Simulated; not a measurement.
# RbHgN3O5, PBE: a self-consistent calculation at fixed positions

Program: an electronic-structure code (development build), plane waves with its own PAW datasets. The cell is a crystal's, with a point defect. It was generated, and needn't be a real material.

## Input

Lengths are in Å, energies in eV and positions fractional. Keys for the starting density, mixing and convergence are left out.

```yaml
crystal:
  lattice:
    - [5.095513, -0.028606, -0.077506]
    - [-0.028606, 5.359959, -0.009935]
    - [-0.077506, -0.009935, 5.227655]
  atoms:
    - { symbol: Rb, position: [0.012219, 0.016174, 0.001065] }
    - { symbol: Hg, position: [0.497444, 0.496254, 0.50029] }
    - { symbol: "N", position: [0.981726, 0.494652, 0.483825] }
    - { symbol: "N", position: [0.498382, 0.00496, 0.499347] }
    - { symbol: "N", position: [0.506074, 0.494408, 0.988174] }
    - { symbol: O, position: [0.00229, 0.230178, 0.498065] }
    - { symbol: O, position: [0.990033, 0.762078, 0.501874] }
    - { symbol: O, position: [0.499982, 0.006612, 0.245566] }
    - { symbol: O, position: [0.497824, 0.998636, 0.779811] }
    - { symbol: O, position: [0.239316, 0.501014, 0.997601] }
kpoints:
  mp_grid: { grid: [4, 4, 4], shift: [0.5, 0.5, 0.0] }
magnetization:
  spin_polarized: false
scf:
  occupations: { method: fermi_dirac }
  lower_state_search: "off"
hamiltonian:
  pseudopotentials: { kind: paw }
  xc: pbe
basis:
  ecutwfc: 420
```

## Result

- Free energy: -21050.5730 eV per cell, -2105.0573 eV per atom (its zero depends on the PAW datasets)
- Energy extrapolated to zero smearing: -21050.3805 eV per cell
- Valence electrons: 74
- k-points at the start of the run: 32
- Spin: not polarised

Electrons near each atom are the smooth valence density's integral over a sphere (radii in Å: Rb 1.40, Hg 1.40, N 1.02, O 0.95). The spheres may overlap, only waves up to 11 Å⁻¹ are summed, and the values aren't ionic charges.

| Atom | Electrons |
|---|---|
| Rb 1 | 7.50 |
| Hg 2 | 18.47 |
| N 3 | 4.99 |
| N 4 | 5.13 |
| N 5 | 4.77 |
| O 6 | 5.55 |
| O 7 | 5.53 |
| O 8 | 5.68 |
| O 9 | 5.48 |
| O 10 | 5.67 |

Long-wave Fourier components of the smooth valence density, as its integral over the cell times exp(-iG·r), in electrons:

| h k l | d, Å | Re | Im |
|---|---|---|---|
| 0 1 0 | 5.360 | -8.05 | -1.63 |
| 0 0 1 | 5.226 | -18.5 | -0.13 |
| 1 0 0 | 5.094 | -14.0 | -5.28 |
| 0 1 -1 | 3.749 | 11.7 | -0.04 |
| 0 1 1 | 3.734 | 10.9 | -0.12 |
| 1 -1 0 | 3.713 | 7.61 | 3.81 |
| 1 0 -1 | 3.704 | 5.51 | -4.77 |
| 1 1 0 | 3.672 | 6.80 | 4.02 |
| 1 0 1 | 3.594 | 5.67 | -6.03 |
| 1 -1 -1 | 3.054 | -1.35 | 4.03 |
| 1 1 -1 | 3.040 | -0.87 | 2.77 |
| 1 -1 1 | 3.000 | -1.65 | 5.31 |
| 1 1 1 | 2.970 | -0.84 | 4.05 |
| 0 2 0 | 2.680 | 27.1 | -0.67 |

This state isn't known to be the ground state.
